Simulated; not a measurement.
# Si2Mo2Y, LDA with spin-orbit coupling: a self-consistent calculation at fixed positions

Program: an electronic-structure code (development build), plane waves with its own PAW datasets. The cell is a known structure type with other elements put in, at an estimated volume. It was generated, and needn't be a real material.

## Input

Lengths are in Å, energies in eV and positions fractional. Keys for the starting density, mixing and convergence are left out.

```yaml
crystal:
  lattice:
    - [0.0, 4.119137, 0.0]
    - [4.119137, 0.0, 0.0]
    - [2.059568, 2.059568, -4.968143]
  atoms:
    - { symbol: Si, position: [0.37, 0.37, 0.26] }
    - { symbol: Si, position: [0.63, 0.63, 0.74] }
    - { symbol: Mo, position: [0.75, 0.25, 0.5], spin: 2, spin_axis: [0.35763, 0.35763, -0.86267] }
    - { symbol: Mo, position: [0.25, 0.75, 0.5], spin: 2, spin_axis: [0.35763, 0.35763, -0.86267] }
    - { symbol: "Y", position: [0.0, 0.0, 0.0] }
kpoints:
  mp_grid: { grid: [5, 5, 4], shift: [0.0, 0.0, 0.0] }
magnetization:
  noncollinear: true
  spin_orbit: true
scf:
  occupations: { method: fermi_dirac, width: 0.0407 }
hamiltonian:
  pseudopotentials: { kind: paw_fr }
  xc: lda
basis:
  ecutwfc: 420
```

## Result

- Free energy: -14653.1409 eV per cell, -2930.6282 eV per atom (its zero depends on the PAW datasets)
- Energy extrapolated to zero smearing: -14653.1269 eV per cell
- Valence electrons: 47
- k-points at the start of the run: 33
- Spin: spinor wavefunctions, with every site's spin moment under 0.01 μB

Electrons near each atom are the smooth valence density's integral over a sphere (radii in Å: Si 1.40, Mo 1.40, Y 1.40). The spheres may overlap, only waves up to 11 Å⁻¹ are summed, and the values aren't ionic charges.

| Atom | Electrons |
|---|---|
| Si 1 | 4.11 |
| Si 2 | 4.11 |
| Mo 3 | 13.10 |
| Mo 4 | 13.10 |
| Y 5 | 8.91 |

Long-wave Fourier components of the smooth valence density, as its integral over the cell times exp(-iG·r), in electrons:

| h k l | d, Å | Re | Im |
|---|---|---|---|
| 0 0 1 | 4.968 | -14.6 | 0.00 |
| 0 1 0 | 3.805 | 4.12 | 0.00 |
| 1 0 0 | 3.805 | 4.12 | 0.00 |
| 0 1 1 | 3.805 | 4.12 | 0.00 |
| 1 0 1 | 3.805 | 4.12 | 0.00 |
| 1 -1 0 | 2.913 | -7.89 | 0.00 |
| 1 1 1 | 2.913 | -7.89 | 0.00 |
| 0 1 -1 | 2.581 | 5.44 | 0.00 |
| 1 0 -1 | 2.581 | 5.44 | 0.00 |
| 0 1 2 | 2.581 | 5.44 | 0.00 |
| 1 0 2 | 2.581 | 5.44 | 0.00 |
| 1 1 0 | 2.513 | 16.5 | 0.00 |
| 1 -1 1 | 2.513 | 16.5 | 0.00 |
| 1 -1 -1 | 2.513 | 16.5 | 0.00 |

This state isn't known to be the ground state.
